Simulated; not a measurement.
# Ba2Zn2Se2O2, PBE: a self-consistent calculation at fixed positions

Program: an electronic-structure code (development build), plane waves with its own PAW datasets. The cell is a known structure type with other elements put in, then strained and with its atoms displaced. It was generated, and needn't be a real material.

## Input

Lengths are in Å, energies in eV and positions fractional. Keys for the starting density, mixing and convergence are left out.

```yaml
crystal:
  lattice:
    - [4.071102, -0.002307, -0.003679]
    - [2.039294, -6.630525, -0.022235]
    - [0.00568, -0.019414, -6.280331]
  atoms:
    - { symbol: Ba, position: [0.398161, 0.221328, 0.723528] }
    - { symbol: Ba, position: [0.581776, 0.787581, 0.243058] }
    - { symbol: Zn, position: [0.110726, 0.803197, 0.727478] }
    - { symbol: Zn, position: [0.924285, 0.191238, 0.242684] }
    - { symbol: Se, position: [0.705479, 0.616776, 0.766124] }
    - { symbol: Se, position: [0.31339, 0.387206, 0.269308] }
    - { symbol: O, position: [0.026039, 0.978031, 0.017836] }
    - { symbol: O, position: [0.989217, 0.014224, 0.511037] }
kpoints:
  mp_grid: { grid: [5, 3, 3], shift: [0.0, 0.0, 0.5] }
magnetization:
  spin_polarized: false
scf:
  occupations: { method: fermi_dirac, width: 0.1266 }
  lower_state_search: "off"
hamiltonian:
  pseudopotentials: { kind: paw }
  xc: pbe
basis:
  ecutwfc: 420
```

## Result

- Free energy: -30618.8207 eV per cell, -3827.3526 eV per atom (its zero depends on the PAW datasets)
- Energy extrapolated to zero smearing: -30618.8207 eV per cell
- Valence electrons: 88
- k-points at the start of the run: 23
- Spin: not polarised

Electrons near each atom are the smooth valence density's integral over a sphere (radii in Å: Ba 1.40, Zn 1.40, Se 1.40, O 0.95). The spheres may overlap, only waves up to 11 Å⁻¹ are summed, and the values aren't ionic charges.

| Atom | Electrons |
|---|---|
| Ba 1 | 7.37 |
| Ba 2 | 7.36 |
| Zn 3 | 11.54 |
| Zn 4 | 11.53 |
| Se 5 | 15.17 |
| Se 6 | 15.16 |
| O 7 | 5.59 |
| O 8 | 5.63 |

Long-wave Fourier components of the smooth valence density, as the integral over the cell of the density times exp(-iG·r), in electrons:

| h k l | d, Å | Re | Im |
|---|---|---|---|
| 0 1 0 | 6.629 | 0.07 | 0.61 |
| 0 0 1 | 6.280 | -2.23 | -0.42 |
| 0 1 1 | 4.573 | -24.8 | 1.96 |
| 0 1 -1 | 4.545 | 24.4 | 3.41 |
| 1 1 0 | 3.893 | 9.00 | -1.23 |
| 1 0 0 | 3.890 | 9.11 | -2.26 |
| 0 2 0 | 3.315 | -8.53 | 0.33 |
| 1 1 1 | 3.314 | 4.88 | -4.94 |
| 1 0 -1 | 3.308 | 7.83 | 2.52 |
| 1 0 1 | 3.307 | -7.94 | 3.06 |
| 1 1 -1 | 3.304 | -5.86 | -2.90 |
| 0 0 2 | 3.140 | -36.6 | -1.49 |
| 1 2 0 | 2.996 | 27.6 | -1.26 |
| 1 -1 0 | 2.993 | 26.5 | -0.81 |

This state isn't known to be the ground state.
